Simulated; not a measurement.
# Ag3Bi3S6, PBE: a self-consistent calculation at fixed positions

Program: an electronic-structure code (development build), plane waves with its own PAW datasets. The cell is a slab in vacuum. It was generated, and needn't be a real material.

## Input

Lengths are in Å, energies in eV and positions fractional. Keys for the starting density, mixing and convergence are left out.

```yaml
crystal:
  lattice:
    - [3.995193, 0.0, 0.0]
    - [-0.157041, -19.35149, 0.0]
    - [0.0, 0.0, 16.258008]
  atoms:
    - { symbol: Ag, position: [0.472273, 0.001866, 0.168138] }
    - { symbol: Ag, position: [0.391034, 0.689102, 0.032146] }
    - { symbol: Ag, position: [0.917678, 0.324428, 0.107477] }
    - { symbol: Bi, position: [0.410322, 0.491707, 0.175087] }
    - { symbol: Bi, position: [0.427467, 0.160542, 0.054496] }
    - { symbol: Bi, position: [0.935154, 0.847426, 0.103773] }
    - { symbol: S, position: [0.429249, 0.256182, 0.179935] }
    - { symbol: S, position: [0.392874, 0.740082, 0.184495] }
    - { symbol: S, position: [0.415952, 0.926035, 0.056317] }
    - { symbol: S, position: [0.927256, 0.061965, 0.117621] }
    - { symbol: S, position: [0.42895, 0.400561, 0.028253] }
    - { symbol: S, position: [0.904728, 0.591986, 0.096042] }
kpoints:
  mp_grid: { grid: [5, 1, 1], shift: [0.5, 0.5, 0.0] }
magnetization:
  spin_polarized: false
scf:
  occupations: { method: fermi_dirac }
  lower_state_search: "off"
hamiltonian:
  pseudopotentials: { kind: paw }
  xc: pbe
basis:
  ecutwfc: 420
```

## Result

- Free energy: -65368.2917 eV per cell, -5447.3576 eV per atom (its zero depends on the PAW datasets)
- Energy extrapolated to zero smearing: -65368.1349 eV per cell
- Valence electrons: 138
- k-points at the start of the run: 3
- Spin: not polarised

Electrons near each atom are the smooth valence density's integral over a sphere (radii in Å: Ag 1.40, Bi 1.40, S 1.32). The spheres may overlap, only waves up to 11 Å⁻¹ are summed, and the values aren't ionic charges.

| Atom | Electrons |
|---|---|
| Ag 1 | 18.12 |
| Ag 2 | 17.77 |
| Ag 3 | 17.84 |
| Bi 4 | 12.52 |
| Bi 5 | 12.58 |
| Bi 6 | 12.64 |
| S 7 | 5.06 |
| S 8 | 4.97 |
| S 9 | 5.33 |
| S 10 | 5.25 |
| S 11 | 4.96 |
| S 12 | 4.96 |

Long-wave Fourier components of the smooth valence density, as its integral over the cell times exp(-iG·r), in electrons:

| h k l | d, Å | Re | Im |
|---|---|---|---|
| 0 1 0 | 19.352 | 5.25 | -0.54 |
| 0 0 1 | 16.258 | 99.2 | -79.4 |
| 0 1 1 | 12.448 | -1.03 | -4.32 |
| 0 1 -1 | 12.448 | 6.86 | 6.94 |
| 0 2 0 | 9.676 | -2.52 | 4.06 |
| 0 2 1 | 8.315 | -2.40 | -8.14 |
| 0 2 -1 | 8.315 | -17.6 | 9.01 |
| 0 0 2 | 8.129 | 21.6 | -96.0 |
| 0 1 2 | 7.495 | -8.21 | -1.99 |
| 0 1 -2 | 7.495 | 2.30 | 13.5 |
| 0 3 0 | 6.450 | 19.3 | -4.36 |
| 0 2 2 | 6.224 | -13.2 | -10.8 |
| 0 2 -2 | 6.224 | -33.0 | -5.35 |
| 0 3 1 | 5.996 | 15.0 | -13.5 |

This state isn't known to be the ground state.
